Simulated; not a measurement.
# Fe2Al2, a composed functional: a self-consistent calculation at fixed positions

Program: an electronic-structure code (development build), plane waves with its own PAW datasets. The cell is strained, with displaced atoms. It was generated, and needn't be a real material.

## Input

Lengths are in Å, energies in eV and positions fractional. Keys for the starting density, mixing and convergence are left out.

```yaml
crystal:
  lattice:
    - [2.917667, 0.003583, -2.921996]
    - [0.000576, 2.924022, -0.003006]
    - [2.923991, -0.00243, 2.92832]
  atoms:
    - { symbol: Fe, position: [0.997737, 0.519108, 0.514143] }
    - { symbol: Fe, position: [0.497502, 0.526699, 0.984718] }
    - { symbol: Al, position: [0.013307, 0.98302, 0.995775] }
    - { symbol: Al, position: [0.488451, 0.014545, 0.489108] }
kpoints:
  mp_grid: { grid: [3, 5, 3], shift: [0, 0, 0] }
magnetization:
  spin_polarized: false
scf:
  occupations: { method: fermi_dirac }
hamiltonian:
  pseudopotentials: { kind: paw }
  xc:
    exchange: pbe
    correlation: pbe
    exx: { coeff: 0.158, omega: 0.179 }
basis:
  ecutwfc: 420
```

## Result

The hybrid ran on the mesh above. Its free energy and density were then corrected to a 4×6×4 mesh, by adding the change that a PBE run showed between the two meshes.

- Free energy: -10033.8580 eV per cell, -2508.4645 eV per atom (its zero depends on the PAW datasets)
- Valence electrons: 38
- k-points at the start of the run: 23
- Spin: not polarised

Electrons near each atom are the smooth valence density's integral over a sphere (radii in Å: Fe 1.40, Al 1.40). The spheres may overlap, only waves up to 11 Å⁻¹ are summed, and the values aren't ionic charges.

| Atom | Electrons |
|---|---|
| Fe 1 | 16.00 |
| Fe 2 | 16.00 |
| Al 3 | 2.58 |
| Al 4 | 2.57 |

Long-wave Fourier components of the smooth valence density, as its integral over the cell times exp(-iG·r), in electrons:

| h k l | d, Å | Re | Im |
|---|---|---|---|
| 0 0 1 | 4.138 | 0.00 | 2.43 |
| 1 0 0 | 4.129 | 0.00 | -0.25 |
| 1 0 -1 | 2.925 | -21.6 | -0.33 |
| 0 1 0 | 2.924 | -21.5 | 3.30 |
| 1 0 1 | 2.921 | -21.6 | -0.37 |
| 0 1 -1 | 2.389 | 0.34 | 2.30 |
| 1 1 0 | 2.388 | -0.05 | -0.43 |
| 0 1 1 | 2.387 | -0.20 | -1.32 |
| 1 -1 0 | 2.384 | -0.08 | 0.44 |
| 1 1 -1 | 2.070 | 16.8 | -2.26 |
| 0 0 2 | 2.069 | 16.8 | 0.10 |
| 1 1 1 | 2.067 | 16.9 | -2.16 |
| 1 -1 1 | 2.066 | 16.7 | 2.76 |
| 1 -1 -1 | 2.066 | 16.8 | 2.67 |

This state isn't known to be the ground state.
